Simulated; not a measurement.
# Ho2Sr4Si4, PBE +U: a self-consistent calculation at fixed positions

Program: an electronic-structure code (development build), plane waves with its own PAW datasets. The cell is a known structure type with other elements put in, at an estimated volume. It was generated, and needn't be a real material.

## Input

Lengths are in Å, energies in eV and positions fractional. Keys for the starting density, mixing and convergence are left out.

```yaml
crystal:
  lattice:
    - [0.0, 9.14207983, 0.0]
    - [4.57103992, 0.0, 0.0]
    - [2.28551996, 2.28551996, -5.62983572]
  atoms:
    - { symbol: Ho, position: [0.0, 0.0, 0.0], spin: 4.0 }
    - { symbol: Ho, position: [0.5, 0.0, 0.0], spin: -4.0 }
    - { symbol: Sr, position: [0.375, 0.25, 0.5], spin: 0.0 }
    - { symbol: Sr, position: [0.875, 0.25, 0.5], spin: 0.0 }
    - { symbol: Sr, position: [0.125, 0.75, 0.5], spin: 0.0 }
    - { symbol: Sr, position: [0.625, 0.75, 0.5], spin: 0.0 }
    - { symbol: Si, position: [0.1885, 0.377, 0.246], spin: 0.0 }
    - { symbol: Si, position: [0.6885, 0.377, 0.246], spin: 0.0 }
    - { symbol: Si, position: [0.3115, 0.623, 0.754], spin: 0.0 }
    - { symbol: Si, position: [0.8115, 0.623, 0.754], spin: 0.0 }
kpoints:
  mp_grid: { grid: [2, 4, 3], shift: [0.0, 0.5, 0.0] }
magnetization:
  spin_polarized: true
scf:
  occupations: { method: fermi_dirac, width: 0.0336 }
hamiltonian:
  pseudopotentials: { kind: paw }
  xc: pbe
  hubbard:
    projectors: all-electron-ortho-atomic
    sites: [{ species: Ho, l: f, u: 4.55, j: 0.76 }]
basis:
  ecutwfc: 420
```

## Result

- Free energy: -39353.5753 eV per cell, -3935.3575 eV per atom (its zero depends on the PAW datasets)
- Energy extrapolated to zero smearing: -39353.5574 eV per cell
- Valence electrons: 98
- k-points at the start of the run: 12
- Spin: collinear
- Total spin moment of the cell: about 0.0 μB

Electrons near each atom are the smooth valence density's integral over a sphere (radii in Å: Ho 1.40, Sr 1.40, Si 1.40). The spheres may overlap, only waves up to 11 Å⁻¹ are summed, and the values aren't ionic charges. The spin moments are the program's own, from other spheres that don't overlap.

| Atom | Electrons | Spin moment, μB |
|---|---|---|
| Ho 1 | 18.81 | 3.45 |
| Ho 2 | 18.81 | -3.45 |
| Sr 3 | 8.48 | -0.01 |
| Sr 4 | 8.48 | 0.01 |
| Sr 5 | 8.48 | 0.01 |
| Sr 6 | 8.48 | -0.01 |
| Si 7 | 3.40 | -0.01 |
| Si 8 | 3.40 | 0.01 |
| Si 9 | 3.40 | 0.01 |
| Si 10 | 3.40 | -0.01 |

Long-wave Fourier components of the smooth valence density, as its integral over the cell times exp(-iG·r), in electrons:

| h k l | d, Å | Re | Im |
|---|---|---|---|
| 0 0 1 | 5.630 | 5.34 | 0.00 |
| 0 1 0 | 4.235 | 26.3 | 0.00 |
| 0 1 1 | 4.235 | 26.3 | 0.00 |
| 2 0 1 | 4.235 | 26.3 | 0.00 |
| 2 0 0 | 4.235 | 26.2 | 0.00 |
| 2 1 1 | 3.232 | 13.6 | 0.00 |
| 2 -1 0 | 3.232 | 13.6 | 0.00 |
| 0 1 2 | 2.901 | 29.4 | 0.00 |
| 0 1 -1 | 2.901 | 29.4 | 0.00 |
| 2 0 2 | 2.901 | 29.4 | 0.00 |
| 2 0 -1 | 2.901 | 29.4 | 0.00 |
| 0 0 2 | 2.815 | 39.2 | 0.00 |
| 2 1 2 | 2.803 | 42.7 | 0.00 |
| 2 -1 1 | 2.803 | 42.7 | 0.00 |

A later search on this cell and these settings reached a state 6.2 meV per atom lower, so the state above isn't the ground state. An open f shell has many self-consistent states, and a run often ends in a higher one.
